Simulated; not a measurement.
# P2S2Tm2, LDA: a self-consistent calculation at fixed positions

Program: an electronic-structure code (development build), plane waves with its own PAW datasets. The cell is a known structure type with other elements put in, at an estimated volume. It was generated, and needn't be a real material.

## Input

Lengths are in Å, energies in eV and positions fractional. Keys for the starting density, mixing and convergence are left out.

```yaml
crystal:
  lattice:
    - [3.82781864, 0.0, 0.0]
    - [0.0, 3.82781864, 0.0]
    - [0.0, 0.0, 8.01201736]
  atoms:
    - { symbol: P, position: [0.0, 0.0, 0.0] }
    - { symbol: P, position: [0.5, 0.5, 0.0] }
    - { symbol: S, position: [0.5, 0.0, 0.65] }
    - { symbol: S, position: [0.0, 0.5, 0.35] }
    - { symbol: Tm, position: [0.5, 0.0, 0.265], spin: 2, spin_axis: [0.44721, 0.0, 0.89443] }
    - { symbol: Tm, position: [0.0, 0.5, 0.735], spin: 2, spin_axis: [0.44721, 0.0, -0.89443] }
kpoints:
  mp_grid: { grid: [5, 5, 3], shift: [0.5, 0.5, 0.5] }
magnetization:
  noncollinear: true
  spin_orbit: false
scf:
  occupations: { method: gaussian, width: 0.0935 }
hamiltonian:
  pseudopotentials: { kind: paw }
  xc: lda
basis:
  ecutwfc: 420
```

## Result

- Free energy: -28563.2855 eV per cell, -4760.5476 eV per atom (its zero depends on the PAW datasets)
- Energy extrapolated to zero smearing: -28563.2440 eV per cell
- Valence electrons: 68
- k-points at the start of the run: 12
- Spin: spinor wavefunctions
- Total spin moment of the cell: about (0.0, 0.0, 0.0) μB

Electrons near each atom are the smooth valence density's integral over a sphere (radii in Å: P 1.39, S 1.32, Tm 1.40). The spheres may overlap, only waves up to 11 Å⁻¹ are summed, and the values aren't ionic charges. The spin moments are the program's own, under a smooth weight round each atom that overlaps its neighbours', so an atom can show some of a neighbour's spin and they needn't add up to the total.

| Atom | Electrons | Spin moment (x, y, z), μB |
|---|---|---|
| P 1 | 4.37 | 0.00, 0.00, 0.00 |
| P 2 | 4.37 | 0.00, 0.00, 0.00 |
| S 3 | 5.28 | 0.00, 0.00, -0.05 |
| S 4 | 5.28 | 0.00, 0.00, 0.05 |
| Tm 5 | 20.91 | 0.00, 0.00, 1.46 |
| Tm 6 | 20.91 | 0.00, 0.00, -1.46 |

Long-wave Fourier components of the smooth valence density, as its integral over the cell times exp(-iG·r), in electrons:

| h k l | d, Å | Re | Im |
|---|---|---|---|
| 0 0 1 | 8.012 | -1.72 | 0.00 |
| 0 0 2 | 4.006 | -32.4 | 0.00 |
| 0 1 1 | 3.454 | 0.00 | -28.4 |
| 0 1 -1 | 3.454 | 0.00 | 28.4 |
| 1 0 1 | 3.454 | 0.00 | 28.4 |
| 1 0 -1 | 3.454 | 0.00 | -28.4 |
| 0 1 2 | 2.768 | 0.00 | 1.19 |
| 0 1 -2 | 2.768 | 0.00 | -1.19 |
| 1 0 2 | 2.768 | 0.00 | -1.19 |
| 1 0 -2 | 2.768 | 0.00 | 1.19 |
| 1 1 0 | 2.707 | -31.0 | 0.00 |
| 1 -1 0 | 2.707 | -31.0 | 0.00 |
| 0 0 3 | 2.671 | 14.4 | 0.00 |
| 1 1 1 | 2.564 | 7.16 | 0.00 |

This state isn't known to be the ground state. An open f shell has many self-consistent states, and a run often ends in a higher one.
